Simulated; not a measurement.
# CeHF, PBE: a self-consistent calculation at fixed positions

Program: an electronic-structure code (development build), plane waves with its own PAW datasets. The system is an isolated atom, molecule or cluster in a periodic box.

## Input

Lengths are in Å, energies in eV and positions fractional. Keys for the starting density, mixing and convergence are left out.

```yaml
crystal:
  lattice:
    - [10.662122, 0.0, 0.0]
    - [0.0, 12.186102, 0.0]
    - [0.0, 0.0, 12.295384]
  atoms:
    - { symbol: Ce, position: [0.558095459, 0.540903455, 0.463350166], spin: 1 }
    - { symbol: H, position: [0.441904541, 0.613359525, 0.616796029] }
    - { symbol: F, position: [0.447453159, 0.386640475, 0.383203971] }
kpoints:
  mp_grid: { grid: [1, 1, 1], shift: [0.0, 0.0, 0.0] }
magnetization:
  spin_polarized: true
scf:
  occupations: { method: gaussian, width: 0.011 }
hamiltonian:
  pseudopotentials: { kind: paw }
  xc: pbe
basis:
  ecutwfc: 420
```

## Result

- Free energy: -7398.0636 eV per cell, -2466.0212 eV per atom (its zero depends on the PAW datasets)
- Energy extrapolated to zero smearing: -7398.0636 eV per cell
- Valence electrons: 20
- k-points at the start of the run: 1
- Spin: collinear
- Total spin moment of the cell: about 2.0 μB

Electrons near each atom are the smooth valence density's integral over a sphere (radii in Å: Ce 1.40, H 0.66, F 0.96). The spheres may overlap, only waves up to 11 Å⁻¹ are summed, and the values aren't ionic charges. The spin moments are the program's own, from other spheres that don't overlap.

| Atom | Electrons | Spin moment, μB |
|---|---|---|
| Ce 1 | 9.27 | 1.37 |
| H 2 | 0.58 | -0.01 |
| F 3 | 6.61 | -0.02 |

Long-wave Fourier components of the smooth valence density, as its integral over the cell times exp(-iG·r), in electrons:

| h k l | d, Å | Re | Im |
|---|---|---|---|
| 0 0 1 | 12.295 | -16.6 | -6.39 |
| 0 1 0 | 12.186 | -16.7 | -1.25 |
| 1 0 0 | 10.662 | -17.8 | 0.80 |
| 0 1 1 | 8.655 | 10.9 | 5.56 |
| 0 1 -1 | 8.655 | 17.2 | -4.72 |
| 1 0 1 | 8.055 | 14.3 | 4.53 |
| 1 0 -1 | 8.055 | 15.2 | -7.12 |
| 1 1 0 | 8.024 | 12.7 | 0.06 |
| 1 -1 0 | 8.024 | 16.9 | -2.53 |
| 1 1 1 | 6.720 | -7.60 | -2.25 |
| 1 1 -1 | 6.720 | -13.9 | 4.37 |
| 1 -1 1 | 6.720 | -16.8 | -3.98 |
| 1 -1 -1 | 6.720 | -11.4 | 8.13 |
| 0 0 2 | 6.148 | 8.74 | 9.61 |

This state isn't known to be the ground state.
